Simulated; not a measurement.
# V2Na2, PBE: a self-consistent calculation at fixed positions

Program: an electronic-structure code (development build), plane waves with its own PAW datasets. The cell is a known structure type with other elements put in, at an estimated volume. It was generated, and needn't be a real material.

## Input

Lengths are in Å, energies in eV and positions fractional. Keys for the starting density, mixing and convergence are left out.

```yaml
crystal:
  lattice:
    - [2.529447, 2.529447, 5.058894]
    - [5.058894, 2.529447, 2.529447]
    - [2.529447, 5.058894, 2.529447]
  atoms:
    - { symbol: V, position: [0.0, 0.0, 0.0], spin: 2.0 }
    - { symbol: V, position: [0.5, 0.5, 0.5], spin: -2.0 }
    - { symbol: Na, position: [0.25, 0.25, 0.25] }
    - { symbol: Na, position: [0.75, 0.75, 0.75] }
kpoints:
  mp_grid: { grid: [6, 6, 6], shift: [0.5, 0.5, 0.5] }
magnetization:
  spin_polarized: true
scf:
  occupations: { method: gaussian, width: 0.0463 }
hamiltonian:
  pseudopotentials: { kind: paw }
  xc: pbe
basis:
  ecutwfc: 420
```

## Result

- Free energy: -8789.2823 eV per cell, -2197.3206 eV per atom (its zero depends on the PAW datasets)
- Energy extrapolated to zero smearing: -8789.2792 eV per cell
- Valence electrons: 44
- k-points at the start of the run: 28
- Spin: collinear
- Total spin moment of the cell: about 0.0 μB

Electrons near each atom are the smooth valence density's integral over a sphere (radii in Å: V 1.40, Na 1.40). The spheres may overlap, only waves up to 11 Å⁻¹ are summed, and the values aren't ionic charges. The spin moments are the program's own, from other spheres that don't overlap.

| Atom | Electrons | Spin moment, μB |
|---|---|---|
| V 1 | 11.91 | 2.43 |
| V 2 | 11.91 | -2.43 |
| Na 3 | 8.92 | 0.00 |
| Na 4 | 8.92 | 0.00 |

Long-wave Fourier components of the smooth valence density, as its integral over the cell times exp(-iG·r), in electrons:

| h k l | d, Å | Re | Im |
|---|---|---|---|
| 0 1 1 | 2.921 | 3.31 | 0.00 |
| 1 0 1 | 2.921 | 3.31 | 0.00 |
| 1 1 0 | 2.921 | 3.31 | 0.00 |
| 2 2 2 | 2.921 | 3.18 | 0.00 |
| 1 1 2 | 2.529 | 26.7 | 0.00 |
| 1 2 1 | 2.529 | 26.7 | 0.00 |
| 2 1 1 | 2.529 | 26.7 | 0.00 |
| 0 1 -1 | 1.789 | 19.9 | 0.00 |
| 1 0 -1 | 1.789 | 19.9 | 0.00 |
| 1 -1 0 | 1.789 | 19.9 | 0.00 |
| 2 3 3 | 1.789 | 19.8 | 0.00 |
| 3 2 3 | 1.789 | 19.8 | 0.00 |
| 3 3 2 | 1.789 | 19.8 | 0.00 |
| 0 2 0 | 1.525 | -0.23 | 0.00 |

This state isn't known to be the ground state.
